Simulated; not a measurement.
# Y6NSb2, PBE: a self-consistent calculation at fixed positions

Program: an electronic-structure code (development build), plane waves with its own PAW datasets. The cell is a known structure type with other elements put in, at an estimated volume. It was generated, and needn't be a real material.

## Input

Lengths are in Å, energies in eV and positions fractional. Keys for the starting density, mixing and convergence are left out.

```yaml
crystal:
  lattice:
    - [8.219633, 0.0, 0.0]
    - [-4.109816, 7.118416, 0.0]
    - [0.0, 0.0, 4.224678]
  atoms:
    - { symbol: "Y", position: [0.236, 0.0, 0.0] }
    - { symbol: "Y", position: [0.764, 0.764, 0.0] }
    - { symbol: "Y", position: [0.0, 0.236, 0.0] }
    - { symbol: "Y", position: [0.597, 0.0, 0.5] }
    - { symbol: "Y", position: [0.403, 0.403, 0.5] }
    - { symbol: "Y", position: [0.0, 0.597, 0.5] }
    - { symbol: "N", position: [0.0, 0.0, 0.5] }
    - { symbol: Sb, position: [0.3333, 0.6667, 0.0] }
    - { symbol: Sb, position: [0.6667, 0.3333, 0.0] }
kpoints:
  mp_grid: { grid: [3, 3, 4], shift: [0.0, 0.0, 0.5] }
magnetization:
  spin_polarized: false
scf:
  occupations: { method: fermi_dirac, width: 0.0106 }
  lower_state_search: "off"
hamiltonian:
  pseudopotentials: { kind: paw }
  xc: pbe
basis:
  ecutwfc: 420
```

## Result

- Free energy: -36449.8122 eV per cell, -4049.9791 eV per atom (its zero depends on the PAW datasets)
- Energy extrapolated to zero smearing: -36449.8100 eV per cell
- Valence electrons: 101
- k-points at the start of the run: 8
- Spin: not polarised

Electrons near each atom are the smooth valence density's integral over a sphere (radii in Å: Y 1.40, N 1.02, Sb 1.40). The spheres may overlap, only waves up to 11 Å⁻¹ are summed, and the values aren't ionic charges.

| Atom | Electrons |
|---|---|
| Y 1 | 8.84 |
| Y 2 | 8.84 |
| Y 3 | 8.84 |
| Y 4 | 8.81 |
| Y 5 | 8.81 |
| Y 6 | 8.81 |
| N 7 | 4.43 |
| Sb 8 | 13.21 |
| Sb 9 | 13.21 |

Long-wave Fourier components of the smooth valence density, as its integral over the cell times exp(-iG·r), in electrons:

| h k l | d, Å | Re | Im |
|---|---|---|---|
| 0 1 0 | 7.118 | -3.75 | 0.00 |
| 1 0 0 | 7.118 | -3.75 | 0.00 |
| 1 -1 0 | 7.118 | -3.77 | 0.00 |
| 0 0 1 | 4.225 | 18.3 | 0.00 |
| 1 1 0 | 4.110 | 11.4 | 1.90 |
| 1 -2 0 | 4.110 | 11.4 | 1.90 |
| 2 -1 0 | 4.110 | 11.4 | -1.90 |
| 0 1 1 | 3.633 | -2.66 | 0.00 |
| 0 1 -1 | 3.633 | -2.66 | 0.00 |
| 1 0 1 | 3.633 | -2.66 | 0.00 |
| 1 0 -1 | 3.633 | -2.66 | 0.00 |
| 1 -1 1 | 3.633 | -2.67 | 0.00 |
| 1 -1 -1 | 3.633 | -2.67 | 0.00 |
| 0 2 0 | 3.559 | -1.84 | 0.00 |

This state isn't known to be the ground state.
